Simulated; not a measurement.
# Sr4Pt4In2, PBE: a self-consistent calculation at fixed positions

Program: an electronic-structure code (development build), plane waves with its own PAW datasets. The cell is a known structure type with other elements put in, then strained and with its atoms displaced. It was generated, and needn't be a real material.

## Input

Lengths are in Å, energies in eV and positions fractional. Keys for the starting density, mixing and convergence are left out.

```yaml
crystal:
  lattice:
    - [0.043848, 5.920881, 0.027404]
    - [5.203974, -2.922343, 0.063742]
    - [1.83857, -0.022375, -8.243889]
  atoms:
    - { symbol: Sr, position: [0.507942, 0.714851, 0.635476] }
    - { symbol: Sr, position: [0.787699, 0.301964, 0.863299] }
    - { symbol: Sr, position: [0.502157, 0.31214, 0.352506] }
    - { symbol: Sr, position: [0.225091, 0.714899, 0.135479] }
    - { symbol: Pt, position: [0.292558, 0.282982, 0.982855] }
    - { symbol: Pt, position: [0.994142, 0.73559, 0.497973] }
    - { symbol: Pt, position: [0.724535, 0.747358, 0.009471] }
    - { symbol: Pt, position: [0.984649, 0.274907, 0.501257] }
    - { symbol: In, position: [0.149275, 0.993339, 0.7532] }
    - { symbol: In, position: [0.87334, 0.005653, 0.250595] }
kpoints:
  mp_grid: { grid: [4, 4, 2], shift: [0.5, 0.5, 0.5] }
magnetization:
  spin_polarized: false
scf:
  occupations: { method: fermi_dirac }
  lower_state_search: "off"
hamiltonian:
  pseudopotentials: { kind: paw }
  xc: pbe
basis:
  ecutwfc: 420
```

## Result

- Free energy: -75472.5482 eV per cell, -7547.2548 eV per atom (its zero depends on the PAW datasets)
- Energy extrapolated to zero smearing: -75472.4835 eV per cell
- Valence electrons: 138
- k-points at the start of the run: 16
- Spin: not polarised

Electrons near each atom are the smooth valence density's integral over a sphere (radii in Å: Sr 1.40, Pt 1.40, In 1.40). The spheres may overlap, only waves up to 11 Å⁻¹ are summed, and the values aren't ionic charges.

| Atom | Electrons |
|---|---|
| Sr 1 | 8.08 |
| Sr 2 | 8.08 |
| Sr 3 | 8.07 |
| Sr 4 | 8.07 |
| Pt 5 | 16.94 |
| Pt 6 | 16.95 |
| Pt 7 | 16.95 |
| Pt 8 | 16.92 |
| In 9 | 11.55 |
| In 10 | 11.60 |

Long-wave Fourier components of the smooth valence density, as its integral over the cell times exp(-iG·r), in electrons:

| h k l | d, Å | Re | Im |
|---|---|---|---|
| 0 0 1 | 8.270 | 0.53 | 0.36 |
| 1 0 0 | 5.161 | 25.7 | 1.76 |
| 0 1 0 | 5.117 | 5.67 | 1.09 |
| 1 -1 0 | 5.089 | 28.5 | -0.10 |
| 0 1 1 | 4.811 | 2.47 | -0.07 |
| 1 0 1 | 4.578 | -17.2 | -2.84 |
| 1 -1 -1 | 4.561 | 15.0 | 1.97 |
| 1 0 -1 | 4.203 | -31.1 | -1.35 |
| 1 -1 1 | 4.138 | 27.1 | -0.30 |
| 0 0 2 | 4.135 | 31.1 | 1.68 |
| 0 1 -1 | 4.003 | -1.03 | -0.23 |
| 0 1 2 | 3.593 | 2.67 | -0.23 |
| 1 -1 -2 | 3.395 | -1.24 | 0.24 |
| 1 0 2 | 3.388 | 4.22 | 3.21 |

This state isn't known to be the ground state.
